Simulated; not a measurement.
# Ru2HoSi2, PBE: a self-consistent calculation at fixed positions

Program: an electronic-structure code (development build), plane waves with its own PAW datasets. The cell is a slab in vacuum. It was generated, and needn't be a real material.

## Input

Lengths are in Å, energies in eV and positions fractional. Keys for the starting density, mixing and convergence are left out.

```yaml
crystal:
  lattice:
    - [4.107582, 0.0, 0.0]
    - [0.123139, 4.069829, 0.0]
    - [0.0, 0.0, 16.0019]
  atoms:
    - { symbol: Ru, position: [0.18349, 0.689798, 0.264156] }
    - { symbol: Ru, position: [0.722541, 0.162162, 0.253478] }
    - { symbol: Ho, position: [0.201631, 0.183087, 0.108824] }
    - { symbol: Si, position: [0.664878, 0.670202, 0.195127] }
    - { symbol: Si, position: [0.673387, 0.667721, 0.02948] }
kpoints:
  mp_grid: { grid: [5, 5, 1], shift: [0.5, 0.5, 0.0] }
magnetization:
  spin_polarized: false
scf:
  occupations: { method: cold, width: 0.0234 }
  lower_state_search: "off"
hamiltonian:
  pseudopotentials: { kind: paw }
  xc: pbe
basis:
  ecutwfc: 420
```

## Result

- Free energy: -24342.9220 eV per cell, -4868.5844 eV per atom (its zero depends on the PAW datasets)
- Energy extrapolated to zero smearing: -24342.9234 eV per cell
- Valence electrons: 61
- k-points at the start of the run: 13
- Spin: not polarised

Electrons near each atom are the smooth valence density's integral over a sphere (radii in Å: Ru 1.40, Ho 1.40, Si 1.40). The spheres may overlap, only waves up to 11 Å⁻¹ are summed, and the values aren't ionic charges.

| Atom | Electrons |
|---|---|
| Ru 1 | 15.11 |
| Ru 2 | 15.25 |
| Ho 3 | 18.89 |
| Si 4 | 4.23 |
| Si 5 | 2.90 |

Long-wave Fourier components of the smooth valence density, as its integral over the cell times exp(-iG·r), in electrons:

| h k l | d, Å | Re | Im |
|---|---|---|---|
| 0 0 1 | 16.002 | 19.3 | -48.6 |
| 0 0 2 | 8.001 | -25.0 | -19.1 |
| 0 0 3 | 5.334 | -4.06 | 10.7 |
| 1 0 0 | 4.106 | 5.64 | -11.0 |
| 0 1 0 | 4.070 | 6.49 | -10.3 |
| 0 0 4 | 4.000 | 10.2 | -10.6 |
| 1 0 1 | 3.977 | -4.70 | -13.4 |
| 1 0 -1 | 3.977 | 8.91 | -4.21 |
| 0 1 1 | 3.944 | -2.35 | -14.7 |
| 0 1 -1 | 3.944 | 10.4 | -4.87 |
| 1 0 2 | 3.653 | -13.1 | -6.56 |
| 1 0 -2 | 3.653 | 9.77 | -0.71 |
| 0 1 2 | 3.627 | -14.2 | -9.05 |
| 0 1 -2 | 3.627 | 12.8 | 2.41 |

This state isn't known to be the ground state.
